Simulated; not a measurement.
# Ba3MgNb2O9, PBE: a self-consistent calculation at fixed positions

Program: an electronic-structure code (development build), plane waves with its own PAW datasets. The cell is strained, with displaced atoms. It was generated, and needn't be a real material.

## Input

Lengths are in Å, energies in eV and positions fractional. Keys for the starting density, mixing and convergence are left out.

```yaml
crystal:
  lattice:
    - [5.772638, 0.053184, 0.04935]
    - [-2.84026, 5.039344, 0.059499]
    - [0.060562, 0.119278, 6.991662]
  atoms:
    - { symbol: Ba, position: [0.346428, 0.688166, 0.676581] }
    - { symbol: Ba, position: [0.698676, 0.363232, 0.318129] }
    - { symbol: Ba, position: [0.011373, 0.992224, 0.99222] }
    - { symbol: Mg, position: [0.008741, 0.03016, 0.505202] }
    - { symbol: Nb, position: [0.332221, 0.666811, 0.170466] }
    - { symbol: Nb, position: [0.689085, 0.326748, 0.838493] }
    - { symbol: O, position: [0.518685, 0.026998, 0.019795] }
    - { symbol: O, position: [0.020678, 0.501639, 0.999437] }
    - { symbol: O, position: [0.550959, 0.529321, 0.022271] }
    - { symbol: O, position: [0.159215, 0.290576, 0.318548] }
    - { symbol: O, position: [0.708033, 0.837821, 0.341878] }
    - { symbol: O, position: [0.177057, 0.815811, 0.304459] }
    - { symbol: O, position: [0.336108, 0.141987, 0.664097] }
    - { symbol: O, position: [0.818196, 0.673623, 0.666995] }
    - { symbol: O, position: [0.843297, 0.191001, 0.662104] }
kpoints:
  mp_grid: { grid: [4, 4, 3], shift: [0.0, 0.0, 0.5] }
magnetization:
  spin_polarized: false
scf:
  occupations: { method: fermi_dirac }
  lower_state_search: "off"
hamiltonian:
  pseudopotentials: { kind: paw }
  xc: pbe
basis:
  ecutwfc: 420
```

## Result

- Free energy: -34002.2482 eV per cell, -2266.8165 eV per atom (its zero depends on the PAW datasets)
- Energy extrapolated to zero smearing: -34002.2478 eV per cell
- Valence electrons: 120
- k-points at the start of the run: 26
- Spin: not polarised

Electrons near each atom are the smooth valence density's integral over a sphere (radii in Å: Ba 1.40, Mg 1.40, Nb 1.40, O 0.95). The spheres may overlap, only waves up to 11 Å⁻¹ are summed, and the values aren't ionic charges.

| Atom | Electrons |
|---|---|
| Ba 1 | 7.41 |
| Ba 2 | 7.45 |
| Ba 3 | 7.44 |
| Mg 4 | 10.24 |
| Nb 5 | 12.02 |
| Nb 6 | 11.83 |
| O 7 | 5.78 |
| O 8 | 5.77 |
| O 9 | 5.73 |
| O 10 | 5.69 |
| O 11 | 5.63 |
| O 12 | 5.78 |
| O 13 | 5.65 |
| O 14 | 5.65 |
| O 15 | 5.75 |

Long-wave Fourier components of the smooth valence density, as its integral over the cell times exp(-iG·r), in electrons:

| h k l | d, Å | Re | Im |
|---|---|---|---|
| 0 0 1 | 6.988 | 3.83 | -1.94 |
| 0 1 0 | 5.063 | -0.14 | -0.41 |
| 1 0 0 | 5.053 | 1.97 | 2.86 |
| 1 -1 0 | 4.976 | -2.39 | -0.36 |
| 0 1 1 | 4.167 | -0.39 | 3.03 |
| 1 0 1 | 4.157 | -24.2 | 0.48 |
| 1 -1 -1 | 4.057 | -24.7 | -0.14 |
| 1 -1 1 | 4.050 | -2.69 | -3.99 |
| 0 1 -1 | 4.036 | -24.8 | -0.24 |
| 1 0 -1 | 4.035 | 0.97 | 0.21 |
| 0 0 2 | 3.494 | -3.01 | -3.98 |
| 1 1 0 | 2.937 | 15.9 | -6.35 |
| 0 1 2 | 2.922 | 16.3 | -2.47 |
| 1 0 2 | 2.917 | -1.90 | 6.15 |

This state isn't known to be the ground state.
